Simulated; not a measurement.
# Bi2P2O8, r2SCAN: a self-consistent calculation at fixed positions

Program: an electronic-structure code (development build), plane waves with its own PAW datasets. The cell is strained, with displaced atoms. It was generated, and needn't be a real material.

## Input

Lengths are in Å, energies in eV and positions fractional. Keys for the starting density, mixing and convergence are left out.

```yaml
crystal:
  lattice:
    - [4.785883, -0.016761, -0.010684]
    - [-0.024248, 6.867486, -0.077027]
    - [-0.517132, -0.049302, 4.811207]
  atoms:
    - { symbol: Bi, position: [0.152495, 0.987051, 0.171119] }
    - { symbol: Bi, position: [0.882813, 0.507318, 0.780595] }
    - { symbol: P, position: [0.309665, 0.482075, 0.335731] }
    - { symbol: P, position: [0.694138, 0.983934, 0.683085] }
    - { symbol: O, position: [0.203943, 0.329508, 0.133981] }
    - { symbol: O, position: [0.769253, 0.837174, 0.866818] }
    - { symbol: O, position: [0.113605, 0.664514, 0.242892] }
    - { symbol: O, position: [0.876004, 0.172856, 0.723864] }
    - { symbol: O, position: [0.599071, 0.581524, 0.266689] }
    - { symbol: O, position: [0.394837, 0.048701, 0.725033] }
    - { symbol: O, position: [0.293388, 0.455545, 0.65775] }
    - { symbol: O, position: [0.686981, 0.931835, 0.387932] }
kpoints:
  mp_grid: { grid: [4, 3, 4], shift: [0.0, 0.5, 0.0] }
magnetization:
  spin_polarized: false
scf:
  occupations: { method: cold, width: 0.1991 }
  lower_state_search: "off"
hamiltonian:
  pseudopotentials: { kind: paw }
  xc: r2scan
basis:
  ecutwfc: 500
```

## Result

- Free energy: -30888.8285 eV per cell, -2574.0690 eV per atom (its zero depends on the PAW datasets)
- Energy extrapolated to zero smearing: -30888.8285 eV per cell
- Valence electrons: 88
- k-points at the start of the run: 26
- Spin: not polarised

Electrons near each atom are the smooth valence density's integral over a sphere (radii in Å: Bi 1.40, P 1.39, O 0.95). The spheres may overlap, only waves up to 11 Å⁻¹ are summed, and the values aren't ionic charges.

| Atom | Electrons |
|---|---|
| Bi 1 | 12.40 |
| Bi 2 | 12.50 |
| P 3 | 9.30 |
| P 4 | 11.16 |
| O 5 | 6.00 |
| O 6 | 6.13 |
| O 7 | 5.88 |
| O 8 | 5.92 |
| O 9 | 5.77 |
| O 10 | 5.89 |
| O 11 | 5.88 |
| O 12 | 5.99 |

Long-wave Fourier components of the smooth valence density, as its integral over the cell times exp(-iG·r), in electrons:

| h k l | d, Å | Re | Im |
|---|---|---|---|
| 0 1 0 | 6.866 | 0.18 | 3.17 |
| 0 0 1 | 4.809 | 2.61 | 2.19 |
| 1 0 0 | 4.757 | 10.1 | -1.40 |
| 0 1 -1 | 3.980 | -7.48 | 3.30 |
| 1 -1 0 | 3.928 | 5.62 | 2.95 |
| 0 1 1 | 3.899 | 10.2 | -2.31 |
| 1 1 0 | 3.893 | -11.5 | 0.63 |
| 1 0 -1 | 3.583 | 25.7 | -4.87 |
| 0 2 0 | 3.433 | 25.2 | 0.74 |
| 1 0 1 | 3.211 | -7.38 | -2.06 |
| 1 1 -1 | 3.189 | -1.44 | 5.11 |
| 1 -1 -1 | 3.165 | 6.79 | 3.57 |
| 1 -1 1 | 2.933 | 1.62 | -18.7 |
| 1 1 1 | 2.886 | -1.90 | -16.6 |

This state isn't known to be the ground state.
